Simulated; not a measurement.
# CuC2N2S2, PBE: a self-consistent calculation at fixed positions

Program: an electronic-structure code (development build), plane waves with its own PAW datasets. The cell is strained, with displaced atoms. It was generated, and needn't be a real material.

## Input

Lengths are in Å, energies in eV and positions fractional. Keys for the starting density, mixing and convergence are left out.

```yaml
crystal:
  lattice:
    - [3.894853, 0.009938, -0.031427]
    - [1.664734, 5.256504, 0.0144]
    - [0.473547, 1.152039, 6.29547]
  atoms:
    - { symbol: Cu, position: [0.998977, 0.000343, 0.997511] }
    - { symbol: C, position: [0.232484, 0.524768, 0.787072] }
    - { symbol: C, position: [0.77528, 0.483091, 0.213218] }
    - { symbol: "N", position: [0.831986, 0.294393, 0.1572] }
    - { symbol: "N", position: [0.147225, 0.718645, 0.837753] }
    - { symbol: S, position: [0.319837, 0.23302, 0.716567] }
    - { symbol: S, position: [0.678291, 0.781559, 0.278869] }
kpoints:
  mp_grid: { grid: [5, 4, 3], shift: [0.0, 0.5, 0.5] }
magnetization:
  spin_polarized: false
scf:
  occupations: { method: fermi_dirac, width: 0.12 }
  lower_state_search: "off"
hamiltonian:
  pseudopotentials: { kind: paw }
  xc: pbe
basis:
  ecutwfc: 420
```

## Result

- Free energy: -9696.6432 eV per cell, -1385.2347 eV per atom (its zero depends on the PAW datasets)
- Energy extrapolated to zero smearing: -9696.5656 eV per cell
- Valence electrons: 49
- k-points at the start of the run: 30
- Spin: not polarised

Electrons near each atom are the smooth valence density's integral over a sphere (radii in Å: Cu 1.40, C 1.06, N 1.02, S 1.32). The spheres may overlap, only waves up to 11 Å⁻¹ are summed, and the values aren't ionic charges.

| Atom | Electrons |
|---|---|
| Cu 1 | 18.55 |
| C 2 | 4.96 |
| C 3 | 4.95 |
| N 4 | 5.45 |
| N 5 | 5.46 |
| S 6 | 5.53 |
| S 7 | 5.50 |

Long-wave Fourier components of the smooth valence density, as the integral over the cell of the density times exp(-iG·r), in electrons:

| h k l | d, Å | Re | Im |
|---|---|---|---|
| 0 0 1 | 6.293 | 22.2 | 0.33 |
| 0 1 0 | 5.162 | 10.0 | 0.15 |
| 0 1 1 | 4.411 | 14.2 | 0.23 |
| 1 0 0 | 3.710 | 17.8 | 0.35 |
| 0 1 -1 | 3.672 | 13.6 | -0.16 |
| 1 1 0 | 3.556 | 14.4 | 0.46 |
| 1 1 1 | 3.291 | 7.90 | 0.46 |
| 1 0 1 | 3.206 | 31.9 | 0.89 |
| 1 0 -1 | 3.186 | 3.00 | -0.14 |
| 0 0 2 | 3.146 | 2.58 | 0.22 |
| 0 1 2 | 2.939 | 10.2 | 0.43 |
| 1 1 -1 | 2.932 | 27.3 | -0.43 |
| 1 -1 0 | 2.660 | 10.3 | -0.31 |
| 0 2 0 | 2.581 | 7.94 | 0.56 |

This state isn't known to be the ground state.
